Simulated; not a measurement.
# I2O4Sr2Bi2, a composed functional: a self-consistent calculation at fixed positions

Program: an electronic-structure code (development build), plane waves with its own PAW datasets. The cell is a known structure type with other elements put in, at an estimated volume, with no exact symmetry. It was generated, and needn't be a real material.

## Input

Lengths are in Å, energies in eV and positions fractional. Keys for the starting density, mixing and convergence are left out.

```yaml
crystal:
  lattice:
    - [5.77152952, -0.0304763, 0.00232464]
    - [2.9208858, -6.87165665, 0.07159661]
    - [-0.00227002, 0.0597043, -5.73326191]
  atoms:
    - { symbol: I, position: [0.724648, 0.501542, 0.745784] }
    - { symbol: I, position: [0.244273, 0.481226, 0.264542] }
    - { symbol: O, position: [0.216808, 0.018528, 0.008137] }
    - { symbol: O, position: [0.726145, 0.015397, 0.513978] }
    - { symbol: O, position: [0.757641, 0.990721, 0.984034] }
    - { symbol: O, position: [0.23768, 0.003462, 0.512075] }
    - { symbol: Sr, position: [0.403459, 0.200629, 0.753433] }
    - { symbol: Sr, position: [0.591337, 0.822414, 0.248765] }
    - { symbol: Bi, position: [0.068635, 0.848332, 0.736826] }
    - { symbol: Bi, position: [0.920614, 0.146287, 0.252443] }
kpoints:
  mp_grid: { grid: [4, 3, 3], shift: [0.5, 0.0, 0.0] }
magnetization:
  spin_polarized: false
scf:
  occupations: { method: fermi_dirac }
  lower_state_search: "off"
hamiltonian:
  pseudopotentials: { kind: paw }
  xc: { exchange: rpw86, correlation: pbe }
total_charge: -2
basis:
  ecutwfc: 420
```

## Result

- Free energy: -49537.5878 eV per cell, -4953.7588 eV per atom (its zero depends on the PAW datasets)
- Energy extrapolated to zero smearing: -49537.4967 eV per cell
- Valence electrons: 110
- k-points at the start of the run: 18
- Spin: not polarised

Electrons near each atom are the smooth valence density's integral over a sphere (radii in Å: I 1.40, O 0.95, Sr 1.40, Bi 1.40). The spheres may overlap, only waves up to 11 Å⁻¹ are summed, and the values aren't ionic charges.

| Atom | Electrons |
|---|---|
| I 1 | 15.23 |
| I 2 | 15.23 |
| O 3 | 5.71 |
| O 4 | 5.72 |
| O 5 | 5.72 |
| O 6 | 5.71 |
| Sr 7 | 8.25 |
| Sr 8 | 8.18 |
| Bi 9 | 12.91 |
| Bi 10 | 12.94 |

Long-wave Fourier components of the smooth valence density, as its integral over the cell times exp(-iG·r), in electrons:

| h k l | d, Å | Re | Im |
|---|---|---|---|
| 0 1 0 | 6.855 | 14.2 | -2.87 |
| 0 0 1 | 5.732 | -2.69 | 1.22 |
| 1 1 0 | 5.339 | 9.09 | 1.79 |
| 1 0 0 | 5.300 | 7.96 | 0.41 |
| 0 1 -1 | 4.443 | 7.72 | -0.02 |
| 0 1 1 | 4.353 | -5.77 | -0.42 |
| 1 1 -1 | 3.924 | -8.02 | -4.61 |
| 1 0 1 | 3.906 | -8.85 | -0.99 |
| 1 1 1 | 3.890 | 7.12 | 2.41 |
| 1 0 -1 | 3.877 | 10.1 | 3.23 |
| 1 2 0 | 3.601 | 6.55 | 0.23 |
| 1 -1 0 | 3.565 | 9.41 | 0.43 |
| 0 2 0 | 3.428 | 28.6 | 1.66 |
| 1 2 -1 | 3.072 | 45.0 | 4.25 |

This state isn't known to be the ground state.
